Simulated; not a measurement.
# Ru2YSi2, a composed functional: a self-consistent calculation at fixed positions

Program: an electronic-structure code (development build), plane waves with its own PAW datasets. The cell is a known structure type with other elements put in, at an estimated volume. It was generated, and needn't be a real material.

## Input

Lengths are in Å, energies in eV and positions fractional. Keys for the starting density, mixing and convergence are left out.

```yaml
crystal:
  lattice:
    - [0.0, 4.140116, 0.0]
    - [4.140116, 0.0, 0.0]
    - [2.070058, 2.070058, -4.892864]
  atoms:
    - { symbol: Ru, position: [0.75, 0.25, 0.5] }
    - { symbol: Ru, position: [0.25, 0.75, 0.5] }
    - { symbol: "Y", position: [0.0, 0.0, 0.0] }
    - { symbol: Si, position: [0.375, 0.375, 0.25] }
    - { symbol: Si, position: [0.625, 0.625, 0.75] }
kpoints:
  mp_grid: { grid: [5, 5, 4], shift: [0.0, 0.0, 0.5] }
magnetization:
  spin_polarized: false
scf:
  occupations: { method: fermi_dirac, width: 0.0188 }
  lower_state_search: "off"
hamiltonian:
  pseudopotentials: { kind: paw }
  xc: { exchange: { pbe: 0.33, rpw86: 0.67 }, correlation: pbe }
basis:
  ecutwfc: 420
```

## Result

- Free energy: -16980.8093 eV per cell, -3396.1619 eV per atom (its zero depends on the PAW datasets)
- Energy extrapolated to zero smearing: -16980.8082 eV per cell
- Valence electrons: 51
- k-points at the start of the run: 30
- Spin: not polarised

Electrons near each atom are the smooth valence density's integral over a sphere (radii in Å: Ru 1.40, Y 1.40, Si 1.40). The spheres may overlap, only waves up to 11 Å⁻¹ are summed, and the values aren't ionic charges.

| Atom | Electrons |
|---|---|
| Ru 1 | 15.41 |
| Ru 2 | 15.41 |
| Y 3 | 8.84 |
| Si 4 | 3.94 |
| Si 5 | 3.94 |

Long-wave Fourier components of the smooth valence density, as its integral over the cell times exp(-iG·r), in electrons:

| h k l | d, Å | Re | Im |
|---|---|---|---|
| 0 0 1 | 4.893 | -18.4 | 0.00 |
| 0 1 0 | 3.813 | 4.03 | 0.00 |
| 0 1 1 | 3.813 | 4.04 | 0.00 |
| 1 0 0 | 3.813 | 4.03 | 0.00 |
| 1 0 1 | 3.813 | 4.04 | 0.00 |
| 1 1 1 | 2.928 | -11.8 | 0.00 |
| 1 -1 0 | 2.928 | -11.8 | 0.00 |
| 0 1 2 | 2.562 | 5.17 | 0.00 |
| 0 1 -1 | 2.562 | 5.16 | 0.00 |
| 1 0 2 | 2.562 | 5.17 | 0.00 |
| 1 0 -1 | 2.562 | 5.16 | 0.00 |
| 1 1 0 | 2.512 | 20.1 | 0.00 |
| 1 1 2 | 2.512 | 20.1 | 0.00 |
| 1 -1 1 | 2.512 | 20.1 | 0.00 |

This state isn't known to be the ground state.
